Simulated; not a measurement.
# SO4Cr, a composed functional: a self-consistent calculation at fixed positions

Program: an electronic-structure code (development build), plane waves with its own PAW datasets. The cell is a known structure type with other elements put in, at an estimated volume. It was generated, and needn't be a real material.

## Input

Lengths are in Å, energies in eV and positions fractional. Keys for the starting density, mixing and convergence are left out.

```yaml
crystal:
  lattice:
    - [0.0, 3.545327, 3.545327]
    - [3.545327, 0.0, 3.545327]
    - [3.545327, 3.545327, 0.0]
  atoms:
    - { symbol: S, position: [0.0, 0.0, 0.0] }
    - { symbol: O, position: [0.88, 0.88, 0.88] }
    - { symbol: O, position: [0.88, 0.88, 0.36] }
    - { symbol: O, position: [0.36, 0.88, 0.88] }
    - { symbol: O, position: [0.88, 0.36, 0.88] }
    - { symbol: Cr, position: [0.75, 0.75, 0.75], spin: 3.0 }
kpoints:
  mp_grid: { grid: [3, 3, 3], shift: [0, 0, 0] }
magnetization:
  spin_polarized: true
scf:
  occupations: { method: fermi_dirac }
hamiltonian:
  pseudopotentials: { kind: paw }
  xc: { preset: r2scan0, exx: 0.388 }
basis:
  ecutwfc: 500
```

## Result

- Free energy: -6548.7601 eV per cell, -1091.4600 eV per atom (its zero depends on the PAW datasets)
- Energy extrapolated to zero smearing: -6548.7601 eV per cell
- Valence electrons: 44
- Spin: collinear
- Total spin moment of the cell: about 4.0 μB

Electrons near each atom are the smooth valence density's integral over a sphere (radii in Å: S 1.32, O 0.95, Cr 1.40). The spheres may overlap, only waves up to 11 Å⁻¹ are summed, and the values aren't ionic charges. The spin moments are the program's own, from other spheres that don't overlap.

| Atom | Electrons | Spin moment, μB |
|---|---|---|
| S 1 | 10.20 | 0.09 |
| O 2 | 6.27 | 0.04 |
| O 3 | 6.27 | 0.04 |
| O 4 | 6.27 | 0.04 |
| O 5 | 6.27 | 0.04 |
| Cr 6 | 17.87 | 2.35 |

Long-wave Fourier components of the smooth valence density, as its integral over the cell times exp(-iG·r), in electrons:

| h k l | d, Å | Re | Im |
|---|---|---|---|
| 0 1 0 | 4.094 | 11.4 | 17.7 |
| 1 0 0 | 4.094 | 11.4 | 17.7 |
| 1 1 1 | 4.094 | 11.4 | -17.7 |
| 0 0 1 | 4.094 | 11.4 | 17.7 |
| 0 1 1 | 3.545 | -6.21 | 0.00 |
| 1 0 1 | 3.545 | -6.26 | 0.00 |
| 1 1 0 | 3.545 | -6.26 | 0.00 |
| 1 1 2 | 2.507 | 9.81 | 0.00 |
| 1 2 1 | 2.507 | 9.81 | 0.00 |
| 1 -1 0 | 2.507 | 9.81 | 0.00 |
| 2 1 1 | 2.507 | 9.88 | 0.00 |
| 0 1 -1 | 2.507 | 9.88 | 0.00 |
| 1 0 -1 | 2.507 | 9.81 | 0.00 |
| 1 2 0 | 2.138 | -3.63 | -2.39 |

This state isn't known to be the ground state. A hybrid can settle in a wrong state on a partly filled d or f shell, so these values are doubtful.
